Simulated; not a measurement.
# ErAg2, PBE: a self-consistent calculation at fixed positions

Program: an electronic-structure code (development build), plane waves with its own PAW datasets. The cell is strained, with displaced atoms. It was generated, and needn't be a real material.

## Input

Lengths are in Å, energies in eV and positions fractional. Keys for the starting density, mixing and convergence are left out.

```yaml
crystal:
  lattice:
    - [-0.016034, 3.685535, -0.024676]
    - [3.737593, -0.016034, 0.016396]
    - [1.840309, 1.865559, -4.666547]
  atoms:
    - { symbol: Er, position: [0.006706, 0.007318, 0.005783] }
    - { symbol: Ag, position: [0.345008, 0.314943, 0.356069] }
    - { symbol: Ag, position: [0.707453, 0.681983, 0.639292] }
kpoints:
  mp_grid: { grid: [5, 5, 4], shift: [0.5, 0.5, 0.0] }
magnetization:
  spin_polarized: false
scf:
  occupations: { method: fermi_dirac }
  lower_state_search: "off"
hamiltonian:
  pseudopotentials: { kind: paw }
  xc: pbe
basis:
  ecutwfc: 420
```

## Result

- Free energy: -27268.0019 eV per cell, -9089.3340 eV per atom (its zero depends on the PAW datasets)
- Energy extrapolated to zero smearing: -27267.7076 eV per cell
- Valence electrons: 60
- k-points at the start of the run: 51
- Spin: not polarised

Electrons near each atom are the smooth valence density's integral over a sphere (radii in Å: Er 1.40, Ag 1.40). The spheres may overlap, only waves up to 11 Å⁻¹ are summed, and the values aren't ionic charges.

| Atom | Electrons |
|---|---|
| Er 1 | 20.02 |
| Ag 2 | 18.11 |
| Ag 3 | 18.10 |

Long-wave Fourier components of the smooth valence density, as its integral over the cell times exp(-iG·r), in electrons:

| h k l | d, Å | Re | Im |
|---|---|---|---|
| 0 0 1 | 4.662 | -1.97 | -0.95 |
| 0 1 0 | 3.479 | 4.53 | -0.84 |
| 0 1 1 | 3.459 | 3.12 | -1.61 |
| 1 0 1 | 3.443 | 3.62 | 0.59 |
| 1 0 0 | 3.412 | 4.29 | 1.24 |
| 1 -1 0 | 2.635 | 35.7 | -3.89 |
| 1 1 1 | 2.613 | 35.4 | -4.79 |
| 0 1 -1 | 2.400 | 32.3 | -0.22 |
| 1 0 2 | 2.392 | 32.1 | -4.13 |
| 0 1 2 | 2.380 | 32.2 | -0.67 |
| 1 0 -1 | 2.361 | 31.5 | -3.59 |
| 0 0 2 | 2.331 | 7.80 | -1.00 |
| 1 -1 1 | 2.310 | -0.57 | 1.63 |
| 1 1 2 | 2.283 | 0.08 | -0.43 |

This state isn't known to be the ground state.
